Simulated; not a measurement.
# IrNi5, PBE +U with spin-orbit coupling: a self-consistent calculation at fixed positions

Program: an electronic-structure code (development build), plane waves with its own PAW datasets. The cell is a known structure type with other elements put in, then strained and with its atoms displaced. It was generated, and needn't be a real material.

## Input

Lengths are in Å, energies in eV and positions fractional. Keys for the starting density, mixing and convergence are left out.

```yaml
crystal:
  lattice:
    - [2.285374, 3.962546, -0.04375]
    - [-2.301476, 3.971842, -0.047112]
    - [0.002667, -0.041613, 3.615925]
  atoms:
    - { symbol: Ir, position: [0.030011, 0.986816, 0.997066], spin: 1, spin_axis: [0.82685, 0.56236, -0.00875] }
    - { symbol: Ni, position: [0.499525, 0.505248, 0.514326], spin: 2, spin_axis: [0.82685, 0.56236, -0.00875] }
    - { symbol: Ni, position: [0.504341, 0.983076, 0.498564], spin: 2, spin_axis: [0.82685, 0.56236, -0.00875] }
    - { symbol: Ni, position: [0.978963, 0.498738, 0.521601], spin: 2, spin_axis: [0.82685, 0.56236, -0.00875] }
    - { symbol: Ni, position: [0.343521, 0.321157, 0.991168], spin: 2, spin_axis: [0.82685, 0.56236, -0.00875] }
    - { symbol: Ni, position: [0.655687, 0.666474, 0.988819], spin: 2, spin_axis: [0.82685, 0.56236, -0.00875] }
kpoints:
  mp_grid: { grid: [5, 5, 5], shift: [0.0, 0.0, 0.5] }
magnetization:
  noncollinear: true
  spin_orbit: true
scf:
  occupations: { method: fermi_dirac, width: 0.0691 }
hamiltonian:
  pseudopotentials: { kind: paw_fr }
  xc: pbe
  hubbard:
    projectors: all-electron-ortho-atomic
    sites: [{ species: Ni, l: d, u_eff: 1.99 }]
basis:
  ecutwfc: 420
```

## Result

- Free energy: -41159.0197 eV per cell, -6859.8366 eV per atom (its zero depends on the PAW datasets)
- Energy extrapolated to zero smearing: -41158.9648 eV per cell
- Valence electrons: 107
- k-points at the start of the run: 125
- Spin: spinor wavefunctions
- Total spin moment of the cell: about (3.2, 2.3, -0.3) μB

Electrons near each atom are the smooth valence density's integral over a sphere (radii in Å: Ir 1.40, Ni 1.38). The spheres may overlap, only waves up to 11 Å⁻¹ are summed, and the values aren't ionic charges. The spin moments are the program's own, under a smooth weight round each atom that overlaps its neighbours', so an atom can show some of a neighbour's spin and they needn't add up to the total.

| Atom | Electrons | Spin moment (x, y, z), μB |
|---|---|---|
| Ir 1 | 15.74 | 0.48, 0.33, -0.05 |
| Ni 2 | 18.57 | 0.58, 0.41, -0.06 |
| Ni 3 | 18.52 | 0.58, 0.40, -0.06 |
| Ni 4 | 18.49 | 0.57, 0.40, -0.06 |
| Ni 5 | 18.38 | 0.53, 0.37, -0.06 |
| Ni 6 | 18.70 | 0.56, 0.39, -0.06 |

Eigenvalues of the Hubbard occupation matrices (spin and orbital together):

- Ni 2 3d: 0.73 0.75 0.79 0.89 0.92 0.95 0.95 0.96 0.96 0.97
- Ni 3 3d: 0.74 0.75 0.79 0.89 0.92 0.95 0.95 0.96 0.96 0.97
- Ni 4 3d: 0.74 0.76 0.78 0.89 0.91 0.95 0.95 0.96 0.96 0.97
- Ni 5 3d: 0.78 0.79 0.82 0.85 0.87 0.93 0.95 0.95 0.96 0.96
- Ni 6 3d: 0.76 0.78 0.82 0.86 0.87 0.93 0.95 0.95 0.96 0.97

Long-wave Fourier components of the smooth valence density, as its integral over the cell times exp(-iG·r), in electrons:

| h k l | d, Å | Re | Im |
|---|---|---|---|
| 0 1 0 | 3.978 | -17.2 | 2.47 |
| 1 1 0 | 3.966 | -17.1 | -5.69 |
| 1 0 0 | 3.964 | -20.1 | 0.01 |
| 0 0 1 | 3.615 | -3.04 | 5.27 |
| 1 1 -1 | 2.703 | 8.74 | 2.83 |
| 0 1 -1 | 2.692 | 9.69 | 2.18 |
| 1 0 -1 | 2.685 | 7.69 | -3.66 |
| 0 1 1 | 2.659 | 9.23 | -5.05 |
| 1 0 1 | 2.658 | 6.90 | -3.75 |
| 1 1 1 | 2.642 | 9.47 | 0.71 |
| 1 2 0 | 2.295 | 18.8 | 2.00 |
| 1 -1 0 | 2.293 | 18.5 | -2.24 |
| 2 1 0 | 2.287 | 18.7 | -3.26 |
| 0 2 0 | 1.989 | 24.8 | 1.70 |

This state isn't known to be the ground state.
